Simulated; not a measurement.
# Cd2CeAg2, r2SCAN: a self-consistent calculation at fixed positions

Program: an electronic-structure code (development build), plane waves with its own PAW datasets. The cell is a known structure type with other elements put in, then strained and with its atoms displaced. It was generated, and needn't be a real material.

## Input

Lengths are in Å, energies in eV and positions fractional. Keys for the starting density, mixing and convergence are left out.

```yaml
crystal:
  lattice:
    - [-0.005371, 4.623934, -0.08054]
    - [4.560449, -0.005371, -0.038405]
    - [2.326572, 2.41211, -5.964451]
  atoms:
    - { symbol: Cd, position: [0.389408, 0.383701, 0.239132] }
    - { symbol: Cd, position: [0.622199, 0.622803, 0.763271] }
    - { symbol: Ce, position: [0.001733, 0.998017, 0.998991] }
    - { symbol: Ag, position: [0.736125, 0.250898, 0.496639] }
    - { symbol: Ag, position: [0.254157, 0.728456, 0.495127] }
kpoints:
  mp_grid: { grid: [4, 4, 3], shift: [0.5, 0.0, 0.0] }
magnetization:
  spin_polarized: false
scf:
  occupations: { method: fermi_dirac, width: 0.0358 }
  lower_state_search: standard
hamiltonian:
  pseudopotentials: { kind: paw }
  xc: r2scan
basis:
  ecutwfc: 500
```

## Result

- Free energy: -38333.9949 eV per cell, -7666.7990 eV per atom (its zero depends on the PAW datasets)
- Energy extrapolated to zero smearing: -38333.9705 eV per cell
- Valence electrons: 90
- k-points at the start of the run: 24
- Spin: not polarised

Electrons near each atom are the smooth valence density's integral over a sphere (radii in Å: Cd 1.40, Ce 1.40, Ag 1.40). The spheres may overlap, only waves up to 11 Å⁻¹ are summed, and the values aren't ionic charges.

| Atom | Electrons |
|---|---|
| Cd 1 | 18.87 |
| Cd 2 | 18.85 |
| Ce 3 | 9.13 |
| Ag 4 | 18.09 |
| Ag 5 | 18.09 |

Long-wave Fourier components of the smooth valence density, as its integral over the cell times exp(-iG·r), in electrons:

| h k l | d, Å | Re | Im |
|---|---|---|---|
| 0 0 1 | 5.902 | -22.2 | -0.84 |
| 1 0 1 | 4.356 | -14.8 | 1.10 |
| 0 1 1 | 4.278 | -14.5 | 1.01 |
| 1 0 0 | 4.254 | -18.8 | 0.75 |
| 0 1 0 | 4.230 | -18.8 | 0.43 |
| 1 -1 0 | 3.251 | 6.83 | 0.34 |
| 1 1 1 | 3.241 | 6.72 | -5.02 |
| 1 0 2 | 3.049 | 20.7 | -0.98 |
| 0 1 2 | 3.004 | 19.1 | -0.72 |
| 0 1 -1 | 2.954 | 22.7 | -0.13 |
| 0 0 2 | 2.951 | 2.95 | 1.74 |
| 1 0 -1 | 2.946 | 22.0 | -0.54 |
| 1 1 2 | 2.886 | 30.1 | 3.55 |
| 1 -1 1 | 2.862 | 29.8 | -0.31 |

This state isn't known to be the ground state.
